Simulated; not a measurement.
# Se2Ni2Lu7, r2SCAN: a self-consistent calculation at fixed positions

Program: an electronic-structure code (development build), plane waves with its own PAW datasets. The cell is a known structure type with other elements put in, at an estimated volume. It was generated, and needn't be a real material.

## Input

Lengths are in Å, energies in eV and positions fractional. Keys for the starting density, mixing and convergence are left out.

```yaml
crystal:
  lattice:
    - [-1.883093, 7.442776, 4.625957]
    - [3.766185, 0.0, 0.0]
    - [1.883093, 7.442776, -4.625957]
  atoms:
    - { symbol: Se, position: [0.3389, 0.3389, 0.6611] }
    - { symbol: Ni, position: [0.3048, 0.0684, 0.168] }
    - { symbol: Ni, position: [0.832, 0.0684, 0.6952] }
    - { symbol: Se, position: [0.7335, 0.2335, 0.2665] }
    - { symbol: Lu, position: [0.0855, 0.7312, 0.6231] }
    - { symbol: Lu, position: [0.3769, 0.7312, 0.9145] }
    - { symbol: Lu, position: [0.0, 0.0, 0.0] }
    - { symbol: Lu, position: [0.716, 0.5823, 0.5514] }
    - { symbol: Lu, position: [0.4486, 0.5823, 0.284] }
    - { symbol: Lu, position: [0.6907, 0.376, 0.9387] }
    - { symbol: Lu, position: [0.0613, 0.376, 0.3093] }
kpoints:
  mp_grid: { grid: [3, 5, 3], shift: [0.0, 0.0, 0.0] }
magnetization:
  spin_polarized: false
scf:
  occupations: { method: fermi_dirac }
  lower_state_search: "off"
hamiltonian:
  pseudopotentials: { kind: paw }
  xc: r2scan
basis:
  ecutwfc: 500
```

## Result

- Free energy: -125862.2460 eV per cell, -11442.0224 eV per atom (its zero depends on the PAW datasets)
- Energy extrapolated to zero smearing: -125862.1137 eV per cell
- Valence electrons: 243
- k-points at the start of the run: 16
- Spin: not polarised

Electrons near each atom are the smooth valence density's integral over a sphere (radii in Å: Se 1.40, Ni 1.38, Lu 1.40). The spheres may overlap, only waves up to 11 Å⁻¹ are summed, and the values aren't ionic charges.

| Atom | Electrons |
|---|---|
| Se 1 | 15.16 |
| Ni 2 | 17.77 |
| Ni 3 | 17.77 |
| Se 4 | 15.13 |
| Lu 5 | 22.81 |
| Lu 6 | 22.81 |
| Lu 7 | 22.73 |
| Lu 8 | 22.87 |
| Lu 9 | 22.87 |
| Lu 10 | 22.94 |
| Lu 11 | 22.94 |

Long-wave Fourier components of the smooth valence density, as its integral over the cell times exp(-iG·r), in electrons:

| h k l | d, Å | Re | Im |
|---|---|---|---|
| 0 0 1 | 7.858 | 5.98 | -1.06 |
| 1 0 0 | 7.858 | 5.98 | 1.06 |
| 1 0 1 | 7.443 | -29.8 | 0.00 |
| 1 0 -1 | 4.626 | 4.03 | -18.8 |
| 1 0 2 | 4.373 | 1.91 | 0.77 |
| 2 0 1 | 4.373 | 1.91 | -0.77 |
| 0 0 2 | 3.929 | -10.6 | -10.6 |
| 2 0 0 | 3.929 | -10.6 | 10.6 |
| 2 0 2 | 3.721 | -0.63 | 0.00 |
| 0 1 1 | 3.651 | 8.58 | 0.00 |
| 1 -1 0 | 3.651 | 8.58 | 0.00 |
| 0 1 0 | 3.488 | -23.1 | -4.92 |
| 1 -1 -1 | 3.488 | -23.1 | -4.92 |
| 0 1 2 | 3.159 | 9.34 | 3.13 |

This state isn't known to be the ground state.
